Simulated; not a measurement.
# K8F24Rh4Na4, r2SCAN: a self-consistent calculation at fixed positions

Program: an electronic-structure code (development build), plane waves with its own PAW datasets. The cell is a slab in vacuum. It was generated, and needn't be a real material.

## Input

Lengths are in Å, energies in eV and positions fractional. Keys for the starting density, mixing and convergence are left out.

```yaml
crystal:
  lattice:
    - [6.110751, 0.0, 0.0]
    - [3.136058, -5.136745, 0.0]
    - [0.0, 0.0, 29.670397]
  atoms:
    - { symbol: K, position: [0.512818, 0.592105, 0.137428] }
    - { symbol: K, position: [0.884611, 0.925784, 0.293749] }
    - { symbol: K, position: [0.201532, 0.317742, 0.451042] }
    - { symbol: K, position: [0.525567, 0.692476, 0.613404] }
    - { symbol: K, position: [0.851161, 0.915205, 0.062746] }
    - { symbol: K, position: [0.20896, 0.255628, 0.219282] }
    - { symbol: K, position: [0.52615, 0.657053, 0.369644] }
    - { symbol: K, position: [0.911963, 0.966602, 0.537625] }
    - { symbol: F, position: [0.059894, 0.537743, 0.135329] }
    - { symbol: F, position: [0.382103, 0.919178, 0.299919] }
    - { symbol: F, position: [0.713758, 0.33324, 0.455331] }
    - { symbol: F, position: [0.027242, 0.696895, 0.614282] }
    - { symbol: F, position: [0.376483, 0.361203, 0.0645] }
    - { symbol: F, position: [0.684713, 0.776705, 0.223672] }
    - { symbol: F, position: [0.025376, 0.118415, 0.37608] }
    - { symbol: F, position: [0.378261, 0.508531, 0.53886] }
    - { symbol: F, position: [0.35328, 0.910076, 0.060586] }
    - { symbol: F, position: [0.696597, 0.279626, 0.218066] }
    - { symbol: F, position: [0.029907, 0.639668, 0.383297] }
    - { symbol: F, position: [0.383766, 0.022358, 0.533658] }
    - { symbol: F, position: [0.067777, 0.041498, 0.135593] }
    - { symbol: F, position: [0.373476, 0.457641, 0.29951] }
    - { symbol: F, position: [0.705051, 0.8224, 0.452374] }
    - { symbol: F, position: [0.042695, 0.199805, 0.607692] }
    - { symbol: F, position: [0.526464, 0.094131, 0.136982] }
    - { symbol: F, position: [0.854838, 0.453926, 0.292676] }
    - { symbol: F, position: [0.189646, 0.839883, 0.453357] }
    - { symbol: F, position: [0.521986, 0.199504, 0.614169] }
    - { symbol: F, position: [0.86631, 0.383043, 0.058207] }
    - { symbol: F, position: [0.244683, 0.758413, 0.213179] }
    - { symbol: F, position: [0.56666, 0.118336, 0.373974] }
    - { symbol: F, position: [0.888221, 0.50484, 0.536051] }
    - { symbol: Rh, position: [0.214815, 0.239207, 0.095032] }
    - { symbol: Rh, position: [0.544742, 0.616597, 0.261779] }
    - { symbol: Rh, position: [0.885813, 0.004707, 0.411109] }
    - { symbol: Rh, position: [0.20852, 0.367287, 0.568964] }
    - { symbol: Na, position: [0.565094, 0.541383, 0.022049] }
    - { symbol: Na, position: [0.866992, 0.938397, 0.173562] }
    - { symbol: Na, position: [0.221017, 0.307132, 0.337221] }
    - { symbol: Na, position: [0.502085, 0.697489, 0.491595] }
kpoints:
  mp_grid: { grid: [4, 4, 1], shift: [0.5, 0.0, 0.0] }
magnetization:
  spin_polarized: false
scf:
  occupations: { method: fermi_dirac }
  lower_state_search: "off"
hamiltonian:
  pseudopotentials: { kind: paw }
  xc: r2scan
basis:
  ecutwfc: 500
```

## Result

- Free energy: -63416.5508 eV per cell, -1585.4138 eV per atom (its zero depends on the PAW datasets)
- Energy extrapolated to zero smearing: -63416.4256 eV per cell
- Valence electrons: 344
- k-points at the start of the run: 8
- Spin: not polarised

Electrons near each atom are the smooth valence density's integral over a sphere (radii in Å: K 1.40, F 0.96, Rh 1.40, Na 1.40). The spheres may overlap, only waves up to 11 Å⁻¹ are summed, and the values aren't ionic charges.

| Atom | Electrons |
|---|---|
| K 1 | 7.83 |
| K 2 | 7.81 |
| K 3 | 7.81 |
| K 4 | 7.79 |
| K 5 | 7.81 |
| K 6 | 7.80 |
| K 7 | 7.83 |
| K 8 | 7.82 |
| F 9 | 6.75 |
| F 10 | 6.76 |
| F 11 | 6.68 |
| F 12 | 6.64 |
| F 13 | 6.87 |
| F 14 | 6.74 |
| F 15 | 6.93 |
| F 16 | 6.78 |
| F 17 | 6.75 |
| F 18 | 6.70 |
| F 19 | 6.72 |
| F 20 | 6.71 |
| F 21 | 6.73 |
| F 22 | 6.74 |
| F 23 | 6.70 |
| F 24 | 6.66 |
| F 25 | 6.73 |
| F 26 | 6.79 |
| F 27 | 6.73 |
| F 28 | 6.64 |
| F 29 | 6.74 |
| F 30 | 6.71 |
| F 31 | 6.74 |
| F 32 | 6.73 |
| Rh 33 | 16.83 |
| Rh 34 | 16.60 |
| Rh 35 | 16.81 |
| Rh 36 | 16.33 |
| Na 37 | 8.58 |
| Na 38 | 8.69 |
| Na 39 | 8.72 |
| Na 40 | 8.81 |

Long-wave Fourier components of the smooth valence density, as its integral over the cell times exp(-iG·r), in electrons:

| h k l | d, Å | Re | Im |
|---|---|---|---|
| 0 0 1 | 29.670 | -74.8 | -141 |
| 0 0 2 | 14.835 | 36.5 | -53.3 |
| 0 0 3 | 9.890 | -15.6 | -4.53 |
| 0 0 4 | 7.418 | -24.0 | -50.5 |
| 0 0 5 | 5.934 | 8.39 | -15.7 |
| 1 1 0 | 5.288 | -3.48 | -6.29 |
| 1 0 0 | 5.216 | -6.94 | -16.4 |
| 1 1 1 | 5.206 | -8.10 | -20.9 |
| 1 1 -1 | 5.206 | 8.67 | -1.26 |
| 1 0 1 | 5.137 | -4.89 | 8.18 |
| 1 0 -1 | 5.137 | -14.5 | -6.29 |
| 0 1 0 | 5.137 | -7.34 | -7.71 |
| 0 1 1 | 5.061 | 3.57 | -14.0 |
| 0 1 -1 | 5.061 | -5.62 | -1.77 |

This state isn't known to be the ground state.
